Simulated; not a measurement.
# SmAl2Sn2, PBE: a self-consistent calculation at fixed positions

Program: an electronic-structure code (development build), plane waves with its own PAW datasets. The cell is a known structure type with other elements put in, then strained and with its atoms displaced. It was generated, and needn't be a real material.

## Input

Lengths are in Å, energies in eV and positions fractional. Keys for the starting density, mixing and convergence are left out.

```yaml
crystal:
  lattice:
    - [4.336128, 0.071176, 0.027342]
    - [-2.106423, 3.942995, 0.069519]
    - [0.043746, 0.15369, 7.18827]
  atoms:
    - { symbol: Sm, position: [0.013743, 0.040895, 0.981764] }
    - { symbol: Al, position: [0.359922, 0.686148, 0.639788] }
    - { symbol: Al, position: [0.646106, 0.349915, 0.364753] }
    - { symbol: Sn, position: [0.361042, 0.683273, 0.238144] }
    - { symbol: Sn, position: [0.706196, 0.36624, 0.725094] }
kpoints:
  mp_grid: { grid: [5, 5, 3], shift: [0.0, 0.5, 0.5] }
magnetization:
  spin_polarized: false
scf:
  occupations: { method: fermi_dirac }
  lower_state_search: "off"
hamiltonian:
  pseudopotentials: { kind: paw }
  xc: pbe
basis:
  ecutwfc: 420
```

## Result

- Free energy: -21364.0681 eV per cell, -4272.8136 eV per atom (its zero depends on the PAW datasets)
- Energy extrapolated to zero smearing: -21363.6354 eV per cell
- Valence electrons: 50
- k-points at the start of the run: 38
- Spin: not polarised

Electrons near each atom are the smooth valence density's integral over a sphere (radii in Å: Sm 1.40, Al 1.40, Sn 1.40). The spheres may overlap, only waves up to 11 Å⁻¹ are summed, and the values aren't ionic charges.

| Atom | Electrons |
|---|---|
| Sm 1 | 13.73 |
| Al 2 | 2.08 |
| Al 3 | 2.08 |
| Sn 4 | 12.50 |
| Sn 5 | 12.60 |

Long-wave Fourier components of the smooth valence density, as its integral over the cell times exp(-iG·r), in electrons:

| h k l | d, Å | Re | Im |
|---|---|---|---|
| 0 0 1 | 7.183 | 9.99 | 1.52 |
| 0 1 0 | 3.974 | -1.44 | -0.95 |
| 1 0 0 | 3.857 | 0.24 | 1.06 |
| 1 -1 0 | 3.756 | 0.08 | 2.25 |
| 0 0 2 | 3.592 | -8.73 | -1.97 |
| 0 1 1 | 3.541 | 25.4 | -1.98 |
| 1 0 1 | 3.442 | -4.41 | 1.73 |
| 0 1 -1 | 3.417 | -3.75 | 0.30 |
| 1 0 -1 | 3.356 | 24.4 | -7.11 |
| 1 -1 -1 | 3.342 | -4.17 | 3.31 |
| 1 -1 1 | 3.315 | 24.2 | 3.56 |
| 0 1 2 | 2.722 | 15.4 | 0.27 |
| 1 0 2 | 2.669 | 15.2 | 1.27 |
| 0 1 -2 | 2.611 | 14.4 | -6.78 |

This state isn't known to be the ground state.
